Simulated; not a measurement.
# Be8Fe4, a composed functional: a self-consistent calculation at fixed positions

Program: an electronic-structure code (development build), plane waves with its own PAW datasets. The cell is strained, with displaced atoms. It was generated, and needn't be a real material.

## Input

Lengths are in Å, energies in eV and positions fractional. Keys for the starting density, mixing and convergence are left out.

```yaml
crystal:
  lattice:
    - [4.317755, -0.026714, 0.024749]
    - [-2.182012, 3.78263, -0.001517]
    - [0.040268, 0.020399, 7.055993]
  atoms:
    - { symbol: Be, position: [0.836862, 0.664807, 0.26102], spin: 0.0 }
    - { symbol: Be, position: [0.154731, 0.797234, 0.764926], spin: 0.0 }
    - { symbol: Be, position: [0.317237, 0.142326, 0.241851], spin: 0.0 }
    - { symbol: Be, position: [0.161227, 0.34592, 0.757682], spin: 0.0 }
    - { symbol: Be, position: [0.860233, 0.18546, 0.241349], spin: 0.0 }
    - { symbol: Be, position: [0.674439, 0.825605, 0.753442], spin: 0.0 }
    - { symbol: Be, position: [0.009314, 0.019069, 0.998147], spin: 0.0 }
    - { symbol: Be, position: [0.978431, 0.979916, 0.482034], spin: 0.0 }
    - { symbol: Fe, position: [0.332204, 0.65919, 0.070388], spin: 4.0 }
    - { symbol: Fe, position: [0.672559, 0.360423, 0.538263], spin: 4.0 }
    - { symbol: Fe, position: [0.3671, 0.672714, 0.447292], spin: -4.0 }
    - { symbol: Fe, position: [0.671378, 0.318274, 0.936828], spin: -4.0 }
kpoints:
  mp_grid: { grid: [5, 5, 3], shift: [0.5, 0.0, 0.0] }
magnetization:
  spin_polarized: true
scf:
  occupations: { method: gaussian, width: 0.0165 }
hamiltonian:
  pseudopotentials: { kind: paw }
  xc:
    exchange: { pbe: { weight: 1.0, kappa: 1.216, mu: 0.103 } }
    correlation: { pbe: 1.0 }
basis:
  ecutwfc: 420
```

## Result

- Free energy: -18464.8167 eV per cell, -1538.7347 eV per atom (its zero depends on the PAW datasets)
- Energy extrapolated to zero smearing: -18464.8167 eV per cell
- Valence electrons: 80
- k-points at the start of the run: 38
- Spin: collinear
- Total spin moment of the cell: about -7.9 μB

Electrons near each atom are the smooth valence density's integral over a sphere (radii in Å: Be 1.31, Fe 1.40). The spheres may overlap, only waves up to 11 Å⁻¹ are summed, and the values aren't ionic charges. The spin moments are the program's own, from other spheres that don't overlap.

| Atom | Electrons | Spin moment, μB |
|---|---|---|
| Be 1 | 2.47 | 0.04 |
| Be 2 | 2.30 | 0.04 |
| Be 3 | 2.42 | 0.04 |
| Be 4 | 2.32 | 0.04 |
| Be 5 | 2.43 | 0.04 |
| Be 6 | 2.32 | 0.04 |
| Be 7 | 2.40 | 0.05 |
| Be 8 | 2.38 | 0.04 |
| Fe 9 | 15.74 | -2.10 |
| Fe 10 | 15.74 | -2.13 |
| Fe 11 | 15.79 | -2.04 |
| Fe 12 | 15.72 | -2.14 |

Long-wave Fourier components of the smooth valence density, as its integral over the cell times exp(-iG·r), in electrons:

| h k l | d, Å | Re | Im |
|---|---|---|---|
| 0 0 1 | 7.056 | -1.02 | -2.10 |
| 0 1 0 | 3.769 | -23.8 | 0.82 |
| 1 -1 0 | 3.767 | -20.1 | 1.47 |
| 1 0 0 | 3.727 | -23.5 | 1.98 |
| 0 0 2 | 3.528 | 33.9 | 1.64 |
| 0 1 1 | 3.333 | 15.2 | -1.87 |
| 1 -1 1 | 3.333 | 9.67 | 0.63 |
| 0 1 -1 | 3.316 | -10.4 | -2.80 |
| 1 -1 -1 | 3.313 | -16.6 | 1.36 |
| 1 0 1 | 3.313 | -10.3 | -0.47 |
| 1 0 -1 | 3.278 | 15.3 | -3.32 |
| 1 -1 2 | 2.584 | -10.6 | -1.76 |
| 0 1 2 | 2.583 | -11.8 | 0.42 |
| 1 0 2 | 2.579 | -20.8 | 1.44 |

This state isn't known to be the ground state.
